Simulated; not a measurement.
# F4V2C4, PBE +U: a self-consistent calculation at fixed positions

Program: an electronic-structure code (development build), plane waves with its own PAW datasets. The cell is a known structure type with other elements put in, at an estimated volume. It was generated, and needn't be a real material.

## Input

Lengths are in Å, energies in eV and positions fractional. Keys for the starting density, mixing and convergence are left out.

```yaml
crystal:
  lattice:
    - [2.8285553, 0.0, 0.0]
    - [1.41427816, -4.60061548, 0.0]
    - [0.0, 0.0, -6.93660151]
  atoms:
    - { symbol: F, position: [0.142, 0.716, 0.931] }
    - { symbol: F, position: [0.858, 0.284, 0.431] }
    - { symbol: F, position: [0.858, 0.284, 0.069] }
    - { symbol: F, position: [0.142, 0.716, 0.569] }
    - { symbol: V, position: [0.406, 0.188, 0.75], spin: 2.0 }
    - { symbol: V, position: [0.594, 0.812, 0.25], spin: 2.0 }
    - { symbol: C, position: [0.755, 0.49, 0.75] }
    - { symbol: C, position: [0.245, 0.51, 0.25] }
    - { symbol: C, position: [0.5, 0.0, 0.0] }
    - { symbol: C, position: [0.5, 0.0, 0.5] }
kpoints:
  mp_grid: { grid: [7, 4, 3], shift: [0.5, 0.5, 0.5] }
magnetization:
  spin_polarized: true
scf:
  occupations: { method: fermi_dirac }
  lower_state_search: "off"
hamiltonian:
  pseudopotentials: { kind: paw }
  xc: pbe
  hubbard:
    projectors: all-electron-ortho-atomic
    sites: [{ species: V, l: d, u_eff: 2.74 }]
basis:
  ecutwfc: 420
```

## Result

- Free energy: -10033.7047 eV per cell, -1003.3705 eV per atom (its zero depends on the PAW datasets)
- Energy extrapolated to zero smearing: -10033.6549 eV per cell
- Valence electrons: 70
- k-points at the start of the run: 28
- Spin: collinear
- Total spin moment of the cell: about 1.1 μB

Electrons near each atom are the smooth valence density's integral over a sphere (radii in Å: F 0.96, V 1.40, C 1.06). The spheres may overlap, only waves up to 11 Å⁻¹ are summed, and the values aren't ionic charges. The spin moments are the program's own, from other spheres that don't overlap.

| Atom | Electrons | Spin moment, μB |
|---|---|---|
| F 1 | 6.61 | 0.03 |
| F 2 | 6.61 | 0.03 |
| F 3 | 6.61 | 0.03 |
| F 4 | 6.61 | 0.03 |
| V 5 | 13.04 | 0.77 |
| V 6 | 13.04 | 0.77 |
| C 7 | 3.47 | -0.43 |
| C 8 | 3.47 | -0.43 |
| C 9 | 3.58 | -0.02 |
| C 10 | 3.58 | -0.02 |

Long-wave Fourier components of the smooth valence density, as its integral over the cell times exp(-iG·r), in electrons:

| h k l | d, Å | Re | Im |
|---|---|---|---|
| 0 1 0 | 4.601 | 2.54 | 0.00 |
| 0 1 1 | 3.834 | 8.58 | 0.00 |
| 0 1 -1 | 3.834 | -8.58 | 0.00 |
| 0 0 2 | 3.468 | -3.64 | 0.00 |
| 0 1 2 | 2.769 | -0.49 | 0.00 |
| 0 1 -2 | 2.769 | -0.49 | 0.00 |
| 1 0 0 | 2.704 | -3.95 | 0.00 |
| 1 1 0 | 2.704 | -3.94 | 0.00 |
| 1 0 1 | 2.519 | 11.0 | 0.00 |
| 1 0 -1 | 2.519 | -11.0 | 0.00 |
| 1 1 1 | 2.519 | -11.0 | 0.00 |
| 1 1 -1 | 2.519 | 11.0 | 0.00 |
| 0 2 0 | 2.300 | -19.9 | 0.00 |
| 0 2 1 | 2.183 | 11.5 | 0.00 |

This state isn't known to be the ground state.
